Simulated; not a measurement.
# Te4CdAl2S, PBE: a self-consistent calculation at fixed positions

Program: an electronic-structure code (development build), plane waves with its own PAW datasets. The cell is a crystal's, with a point defect. It was generated, and needn't be a real material.

## Input

Lengths are in Å, energies in eV and positions fractional. Keys for the starting density, mixing and convergence are left out.

```yaml
crystal:
  lattice:
    - [-0.008994, 6.247945, -6.2e-05]
    - [6.11636, -0.008994, -0.025713]
    - [3.079798, 3.119539, -6.27717]
  atoms:
    - { symbol: Te, position: [0.376277, 0.378589, 0.747431] }
    - { symbol: Te, position: [0.613781, 0.116343, 0.248497] }
    - { symbol: Te, position: [0.884777, 0.877597, 0.75475] }
    - { symbol: Te, position: [0.126404, 0.609689, 0.256506] }
    - { symbol: Cd, position: [0.006812, 0.987368, 0.001042] }
    - { symbol: Al, position: [0.741386, 0.257293, 0.498661] }
    - { symbol: Al, position: [0.490482, 0.503013, 0.002722] }
    - { symbol: S, position: [0.368911, 0.910337, 0.678642] }
kpoints:
  mp_grid: { grid: [3, 4, 3], shift: [0.0, 0.0, 0.5] }
magnetization:
  spin_polarized: false
scf:
  occupations: { method: cold, width: 0.0457 }
  lower_state_search: "off"
hamiltonian:
  pseudopotentials: { kind: paw }
  xc: pbe
basis:
  ecutwfc: 420
```

## Result

- Free energy: -38151.7961 eV per cell, -4768.9745 eV per atom (its zero depends on the PAW datasets)
- Energy extrapolated to zero smearing: -38151.7969 eV per cell
- Valence electrons: 96
- k-points at the start of the run: 19
- Spin: not polarised

Electrons near each atom are the smooth valence density's integral over a sphere (radii in Å: Te 1.40, Cd 1.40, Al 1.40, S 1.32). The spheres may overlap, only waves up to 11 Å⁻¹ are summed, and the values aren't ionic charges.

| Atom | Electrons |
|---|---|
| Te 1 | 14.17 |
| Te 2 | 14.15 |
| Te 3 | 14.16 |
| Te 4 | 14.22 |
| Cd 5 | 18.93 |
| Al 6 | 2.01 |
| Al 7 | 1.99 |
| S 8 | 5.22 |

Long-wave Fourier components of the smooth valence density, as its integral over the cell times exp(-iG·r), in electrons:

| h k l | d, Å | Re | Im |
|---|---|---|---|
| 0 0 1 | 6.264 | 15.6 | 4.36 |
| 1 0 1 | 5.591 | 20.0 | -2.00 |
| 1 0 0 | 5.591 | 12.2 | -3.90 |
| 0 1 1 | 5.514 | 12.2 | 5.87 |
| 0 1 0 | 5.478 | 19.1 | 1.85 |
| 1 -1 0 | 4.377 | 12.1 | -2.32 |
| 1 1 1 | 4.364 | 20.0 | 5.16 |
| 1 -1 -1 | 3.598 | 16.4 | -41.5 |
| 1 1 2 | 3.591 | 14.6 | -40.0 |
| 1 -1 1 | 3.578 | 20.4 | 38.6 |
| 1 1 0 | 3.571 | 14.8 | 40.2 |
| 1 0 2 | 3.472 | 13.7 | 5.50 |
| 1 0 -1 | 3.472 | 12.9 | 1.58 |
| 0 1 2 | 3.462 | 12.4 | -2.68 |

This state isn't known to be the ground state.
